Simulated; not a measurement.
# Sb4Ti2, a composed functional: a self-consistent calculation at fixed positions

Program: an electronic-structure code (development build), plane waves with its own PAW datasets. The cell is strained, with displaced atoms. It was generated, and needn't be a real material.

## Input

Lengths are in Å, energies in eV and positions fractional. Keys for the starting density, mixing and convergence are left out.

```yaml
crystal:
  lattice:
    - [-3.277181, 3.261736, 2.929244]
    - [3.193004, -3.187482, 2.747883]
    - [3.301611, 3.211912, -2.844243]
  atoms:
    - { symbol: Sb, position: [0.636535, 0.173372, 0.80722] }
    - { symbol: Sb, position: [0.10693, 0.359019, 0.436384] }
    - { symbol: Sb, position: [0.401746, 0.814118, 0.20033] }
    - { symbol: Sb, position: [0.778422, 0.595644, 0.478079] }
    - { symbol: Ti, position: [0.172635, 0.177451, 0.941073] }
    - { symbol: Ti, position: [0.714197, 0.704175, 0.007954] }
kpoints:
  mp_grid: { grid: [4, 4, 4], shift: [0.5, 0.0, 0.0] }
magnetization:
  spin_polarized: false
scf:
  occupations: { method: fermi_dirac }
  lower_state_search: "off"
hamiltonian:
  pseudopotentials: { kind: paw }
  xc: { exchange: { b88: 0.43, rpw86: 0.57 }, correlation: pbe }
basis:
  ecutwfc: 420
```

## Result

- Free energy: -31115.2947 eV per cell, -5185.8824 eV per atom (its zero depends on the PAW datasets)
- Energy extrapolated to zero smearing: -31115.2549 eV per cell
- Valence electrons: 84
- k-points at the start of the run: 32
- Spin: not polarised

Electrons near each atom are the smooth valence density's integral over a sphere (radii in Å: Sb 1.40, Ti 1.40). The spheres may overlap, only waves up to 11 Å⁻¹ are summed, and the values aren't ionic charges.

| Atom | Electrons |
|---|---|
| Sb 1 | 13.36 |
| Sb 2 | 13.32 |
| Sb 3 | 13.37 |
| Sb 4 | 13.42 |
| Ti 5 | 11.07 |
| Ti 6 | 11.29 |

Long-wave Fourier components of the smooth valence density, as its integral over the cell times exp(-iG·r), in electrons:

| h k l | d, Å | Re | Im |
|---|---|---|---|
| 0 0 1 | 4.602 | 3.81 | -3.35 |
| 1 -1 0 | 4.565 | 2.38 | 4.12 |
| 1 0 -1 | 4.337 | -1.58 | -1.94 |
| 1 0 0 | 4.323 | -3.51 | 6.95 |
| 0 1 -1 | 4.212 | -0.03 | -3.74 |
| 0 1 0 | 4.210 | -5.28 | -1.37 |
| 1 -1 -1 | 3.246 | -3.53 | -0.57 |
| 1 -1 1 | 3.236 | 14.7 | 1.33 |
| 1 1 -1 | 2.837 | 20.3 | -4.94 |
| 2 -1 -1 | 2.618 | -15.3 | -4.74 |
| 2 -1 0 | 2.612 | 28.7 | 4.86 |
| 1 0 -2 | 2.606 | 16.1 | -2.06 |
| 1 0 1 | 2.597 | -17.7 | -1.54 |
| 0 1 -2 | 2.575 | -30.8 | 3.87 |

This state isn't known to be the ground state.
